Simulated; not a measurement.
# NaCrS2, a composed functional: a self-consistent calculation at fixed positions

Program: an electronic-structure code (development build), plane waves with its own PAW datasets. The cell is strained, with displaced atoms. It was generated, and needn't be a real material.

## Input

Lengths are in Å, energies in eV and positions fractional. Keys for the starting density, mixing and convergence are left out.

```yaml
crystal:
  lattice:
    - [1.743676, 3.01043, 0.037247]
    - [-1.782184, 3.032663, 0.015791]
    - [0.052057, -1.958387, 6.273847]
  atoms:
    - { symbol: Na, position: [0.459178, 0.45432, 0.453815] }
    - { symbol: Cr, position: [0.939344, 0.040735, 0.954531], spin: 3.0 }
    - { symbol: S, position: [0.210521, 0.325149, 0.801575] }
    - { symbol: S, position: [0.743773, 0.68405, 0.220581] }
kpoints:
  mp_grid: { grid: [6, 6, 3], shift: [0, 0, 0] }
magnetization:
  spin_polarized: true
scf:
  occupations: { method: fermi_dirac }
hamiltonian:
  pseudopotentials: { kind: paw }
  xc:
    exchange: pbe
    correlation: pbe
    exx: { coeff: 0.401, omega: 0.176 }
basis:
  ecutwfc: 420
```

## Result

- Free energy: -6672.7334 eV per cell, -1668.1833 eV per atom (its zero depends on the PAW datasets)
- Energy extrapolated to zero smearing: -6672.7334 eV per cell
- Valence electrons: 35
- k-points at the start of the run: 56
- Spin: collinear
- Total spin moment of the cell: about 3.0 μB

Electrons near each atom are the smooth valence density's integral over a sphere (radii in Å: Na 1.40, Cr 1.40, S 1.32). The spheres may overlap, only waves up to 11 Å⁻¹ are summed, and the values aren't ionic charges. The spin moments are the program's own, from other spheres that don't overlap.

| Atom | Electrons | Spin moment, μB |
|---|---|---|
| Na 1 | 8.53 | 0.00 |
| Cr 2 | 13.49 | 2.72 |
| S 3 | 5.71 | -0.06 |
| S 4 | 5.47 | -0.07 |

Long-wave Fourier components of the smooth valence density, as the integral over the cell of the density times exp(-iG·r), in electrons:

| h k l | d, Å | Re | Im |
|---|---|---|---|
| 0 0 1 | 6.290 | 6.67 | 0.88 |
| 0 0 2 | 3.145 | 8.63 | 9.62 |
| 0 1 0 | 3.022 | 0.25 | -4.22 |
| 1 0 0 | 2.999 | 2.75 | 1.83 |
| 1 1 -1 | 2.975 | 3.14 | -3.04 |
| 0 1 -1 | 2.914 | 9.33 | -4.99 |
| 1 1 0 | 2.892 | 9.89 | 4.00 |
| 1 0 -1 | 2.867 | 11.0 | -0.36 |
| 1 0 1 | 2.571 | 15.7 | 8.71 |
| 0 1 1 | 2.566 | 16.5 | 3.35 |
| 1 1 -2 | 2.524 | 17.1 | -2.89 |
| 0 1 -2 | 2.380 | -0.66 | -4.09 |
| 1 1 1 | 2.379 | 1.38 | -1.40 |
| 1 0 -2 | 2.340 | 0.27 | -0.05 |

This state isn't known to be the ground state. A hybrid can settle in a wrong state on a partly filled d or f shell, so these values are doubtful.
